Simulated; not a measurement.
# K2Ni4In18, RPBE: a self-consistent calculation at fixed positions

Program: an electronic-structure code (development build), plane waves with its own PAW datasets. The cell is a crystal's, with a point defect. It was generated, and needn't be a real material.

## Input

Lengths are in Å, energies in eV and positions fractional. Keys for the starting density, mixing and convergence are left out.

```yaml
crystal:
  lattice:
    - [4.400625, 7.376122, 0.089994]
    - [-4.445526, 7.452138, 4.146236]
    - [0.20297, -0.016998, 8.533535]
  atoms:
    - { symbol: K, position: [0.988415, 0.995742, 0.993305] }
    - { symbol: K, position: [0.005611, 0.021443, 0.462655] }
    - { symbol: Ni, position: [0.325566, 0.357678, 0.281622] }
    - { symbol: In, position: [0.355624, 0.320076, 0.828285] }
    - { symbol: Ni, position: [0.625619, 0.695314, 0.130724] }
    - { symbol: Ni, position: [0.692236, 0.621814, 0.669007] }
    - { symbol: In, position: [0.221514, 0.198221, 0.147568] }
    - { symbol: In, position: [0.201332, 0.230546, 0.661455] }
    - { symbol: In, position: [0.809559, 0.389077, 0.071036] }
    - { symbol: In, position: [0.814781, 0.445852, 0.531849] }
    - { symbol: In, position: [0.579845, 0.24254, 0.091784] }
    - { symbol: In, position: [0.57889, 0.175677, 0.641756] }
    - { symbol: Ni, position: [0.814875, 0.765464, 0.393267] }
    - { symbol: In, position: [0.787656, 0.759185, 0.857183] }
    - { symbol: In, position: [0.224841, 0.592349, 0.471044] }
    - { symbol: In, position: [0.193826, 0.613885, 0.961423] }
    - { symbol: In, position: [0.444054, 0.785769, 0.339929] }
    - { symbol: In, position: [0.414167, 0.785055, 0.816871] }
    - { symbol: In, position: [0.991772, 0.537983, 0.226672] }
    - { symbol: In, position: [0.000777, 0.487574, 0.762579] }
    - { symbol: In, position: [0.543604, 0.505447, 0.250409] }
    - { symbol: In, position: [0.518909, 0.487254, 0.737196] }
    - { symbol: In, position: [0.478935, 0.975081, 0.982398] }
    - { symbol: In, position: [0.535471, 0.957041, 0.506417] }
kpoints:
  mp_grid: { grid: [3, 3, 3], shift: [0.5, 0.0, 0.5] }
magnetization:
  spin_polarized: false
scf:
  occupations: { method: gaussian, width: 0.0154 }
  lower_state_search: "off"
hamiltonian:
  pseudopotentials: { kind: paw }
  xc: rpbe
basis:
  ecutwfc: 420
```

## Result

- Free energy: -127367.5537 eV per cell, -5306.9814 eV per atom (its zero depends on the PAW datasets)
- Energy extrapolated to zero smearing: -127367.5532 eV per cell
- Valence electrons: 324
- k-points at the start of the run: 14
- Spin: not polarised

Electrons near each atom are the smooth valence density's integral over a sphere (radii in Å: K 1.40, Ni 1.38, In 1.40). The spheres may overlap, only waves up to 11 Å⁻¹ are summed, and the values aren't ionic charges.

| Atom | Electrons |
|---|---|
| K 1 | 7.84 |
| K 2 | 7.84 |
| Ni 3 | 17.50 |
| In 4 | 12.05 |
| Ni 5 | 18.33 |
| Ni 6 | 18.12 |
| In 7 | 11.48 |
| In 8 | 11.60 |
| In 9 | 11.52 |
| In 10 | 11.64 |
| In 11 | 11.57 |
| In 12 | 11.50 |
| Ni 13 | 17.23 |
| In 14 | 11.55 |
| In 15 | 11.46 |
| In 16 | 11.50 |
| In 17 | 11.58 |
| In 18 | 11.49 |
| In 19 | 11.52 |
| In 20 | 11.73 |
| In 21 | 11.83 |
| In 22 | 11.82 |
| In 23 | 11.82 |
| In 24 | 11.52 |

Long-wave Fourier components of the smooth valence density, as its integral over the cell times exp(-iG·r), in electrons:

| h k l | d, Å | Re | Im |
|---|---|---|---|
| 0 1 0 | 7.722 | -62.1 | 18.9 |
| 0 0 1 | 7.603 | 1.88 | -3.25 |
| 1 0 0 | 7.592 | -51.7 | 14.9 |
| 1 1 0 | 7.417 | -58.5 | -12.7 |
| 0 1 1 | 7.333 | 4.22 | -7.40 |
| 1 1 1 | 6.110 | 11.6 | -5.08 |
| 1 0 -1 | 5.991 | -2.04 | -7.62 |
| 1 0 1 | 4.913 | -10.9 | -10.1 |
| 1 1 -1 | 4.758 | 1.30 | -0.42 |
| 1 -1 -1 | 4.709 | -14.1 | 9.90 |
| 1 2 1 | 4.679 | -14.1 | -5.00 |
| 0 1 -1 | 4.492 | -0.02 | -11.1 |
| 1 -1 0 | 4.469 | 36.1 | -4.26 |
| 1 2 0 | 4.362 | 33.9 | -9.48 |

This state isn't known to be the ground state.
